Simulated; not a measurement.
# Sn8Pd2, PBE: a self-consistent calculation at fixed positions

Program: an electronic-structure code (development build), plane waves with its own PAW datasets. The cell is disordered. It was generated, and needn't be a real material.

## Input

Lengths are in Å, energies in eV and positions fractional. Keys for the starting density, mixing and convergence are left out.

```yaml
crystal:
  lattice:
    - [7.082824, -0.27197, 0.521682]
    - [0.050144, 6.468805, 0.324376]
    - [0.385331, -1.292184, 5.441112]
  atoms:
    - { symbol: Sn, position: [0.013287, 0.416523, 0.670908] }
    - { symbol: Sn, position: [0.61164, 0.349062, 0.016491] }
    - { symbol: Sn, position: [0.703565, 0.079792, 0.360568] }
    - { symbol: Sn, position: [0.965283, 0.723883, 0.138188] }
    - { symbol: Sn, position: [0.055428, 0.270126, 0.132775] }
    - { symbol: Sn, position: [0.304372, 0.611311, 0.340558] }
    - { symbol: Sn, position: [0.895092, 0.963552, 0.754385] }
    - { symbol: Sn, position: [0.436491, 0.913453, 0.009479] }
    - { symbol: Pd, position: [0.300385, 0.057993, 0.590235] }
    - { symbol: Pd, position: [0.652213, 0.605752, 0.574884] }
kpoints:
  mp_grid: { grid: [3, 3, 4], shift: [0.5, 0.0, 0.5] }
magnetization:
  spin_polarized: false
scf:
  occupations: { method: fermi_dirac }
  lower_state_search: "off"
hamiltonian:
  pseudopotentials: { kind: paw }
  xc: pbe
basis:
  ecutwfc: 420
```

## Result

- Free energy: -62137.9270 eV per cell, -6213.7927 eV per atom (its zero depends on the PAW datasets)
- Energy extrapolated to zero smearing: -62137.8475 eV per cell
- Valence electrons: 148
- k-points at the start of the run: 18
- Spin: not polarised

Electrons near each atom are the smooth valence density's integral over a sphere (radii in Å: Sn 1.40, Pd 1.40). The spheres may overlap, only waves up to 11 Å⁻¹ are summed, and the values aren't ionic charges.

| Atom | Electrons |
|---|---|
| Sn 1 | 12.25 |
| Sn 2 | 12.16 |
| Sn 3 | 12.25 |
| Sn 4 | 12.24 |
| Sn 5 | 12.27 |
| Sn 6 | 12.24 |
| Sn 7 | 12.23 |
| Sn 8 | 12.15 |
| Pd 9 | 17.08 |
| Pd 10 | 17.06 |

Long-wave Fourier components of the smooth valence density, as its integral over the cell times exp(-iG·r), in electrons:

| h k l | d, Å | Re | Im |
|---|---|---|---|
| 1 0 0 | 7.028 | 2.60 | 6.18 |
| 0 1 0 | 6.370 | 4.85 | -0.73 |
| 0 0 1 | 5.454 | -7.82 | -0.58 |
| 1 1 0 | 4.720 | -6.35 | -12.4 |
| 1 -1 0 | 4.720 | -4.18 | -0.21 |
| 1 0 1 | 4.651 | 1.26 | 5.25 |
| 0 1 -1 | 4.567 | 0.28 | -11.4 |
| 1 -1 1 | 4.063 | 1.41 | 10.3 |
| 1 0 -1 | 4.033 | 10.3 | -0.42 |
| 0 1 1 | 3.819 | 4.64 | 1.45 |
| 1 1 -1 | 3.632 | -14.5 | 18.4 |
| 2 0 0 | 3.514 | 5.00 | -0.93 |
| 1 1 1 | 3.510 | 23.3 | -0.41 |
| 1 -1 -1 | 3.220 | -20.1 | -17.5 |

This state isn't known to be the ground state.
